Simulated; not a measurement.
# NiO, a composed functional: a self-consistent calculation at fixed positions

Program: an electronic-structure code (development build), plane waves with its own PAW datasets. The cell is strained, with displaced atoms. It was generated, and needn't be a real material.

## Input

Lengths are in Å, energies in eV and positions fractional. Keys for the starting density, mixing and convergence are left out.

```yaml
crystal:
  lattice:
    - [-0.002629, 2.082907, 2.08432]
    - [2.081338, -0.007672, 2.089363]
    - [2.05584, 2.062453, 0.017826]
  atoms:
    - { symbol: Ni, position: [0.000696, 0.004542, 0.024413] }
    - { symbol: O, position: [0.481519, 0.508821, 0.506487] }
kpoints:
  mp_grid: { grid: [7, 7, 7], shift: [0.0, 0.0, 0.0] }
magnetization:
  spin_polarized: false
scf:
  occupations: { method: fermi_dirac, width: 0.0108 }
  lower_state_search: "off"
hamiltonian:
  pseudopotentials: { kind: paw }
  xc: { exchange: { rpw86: 0.48, rpbe: 0.52 }, correlation: lyp }
basis:
  ecutwfc: 420
```

## Result

- Free energy: -6426.1881 eV per cell, -3213.0941 eV per atom (its zero depends on the PAW datasets)
- Energy extrapolated to zero smearing: -6426.1873 eV per cell
- Valence electrons: 24
- k-points at the start of the run: 172
- Spin: not polarised

Electrons near each atom are the smooth valence density's integral over a sphere (radii in Å: Ni 1.38, O 0.95). The spheres may overlap, only waves up to 11 Å⁻¹ are summed, and the values aren't ionic charges.

| Atom | Electrons |
|---|---|
| Ni 1 | 17.86 |
| O 2 | 5.68 |

Long-wave Fourier components of the smooth valence density, as its integral over the cell times exp(-iG·r), in electrons:

| h k l | d, Å | Re | Im |
|---|---|---|---|
| 0 1 0 | 2.410 | 8.32 | -0.14 |
| 1 0 0 | 2.403 | 8.33 | -0.49 |
| 1 1 1 | 2.398 | 8.08 | -2.31 |
| 0 0 1 | 2.371 | 8.11 | -1.68 |
| 1 1 0 | 2.078 | 14.0 | -0.17 |
| 1 0 1 | 2.076 | 13.9 | -1.48 |
| 0 1 1 | 2.070 | 13.8 | -2.27 |
| 1 -1 0 | 1.476 | 9.45 | 0.48 |
| 1 2 1 | 1.474 | 9.28 | -1.71 |
| 2 1 1 | 1.473 | 9.29 | -1.23 |
| 0 1 -1 | 1.464 | 9.30 | 0.93 |
| 1 0 -1 | 1.458 | 9.20 | 1.39 |
| 1 1 2 | 1.456 | 8.84 | -2.57 |
| 2 0 1 | 1.257 | 4.92 | -1.20 |

This state isn't known to be the ground state.
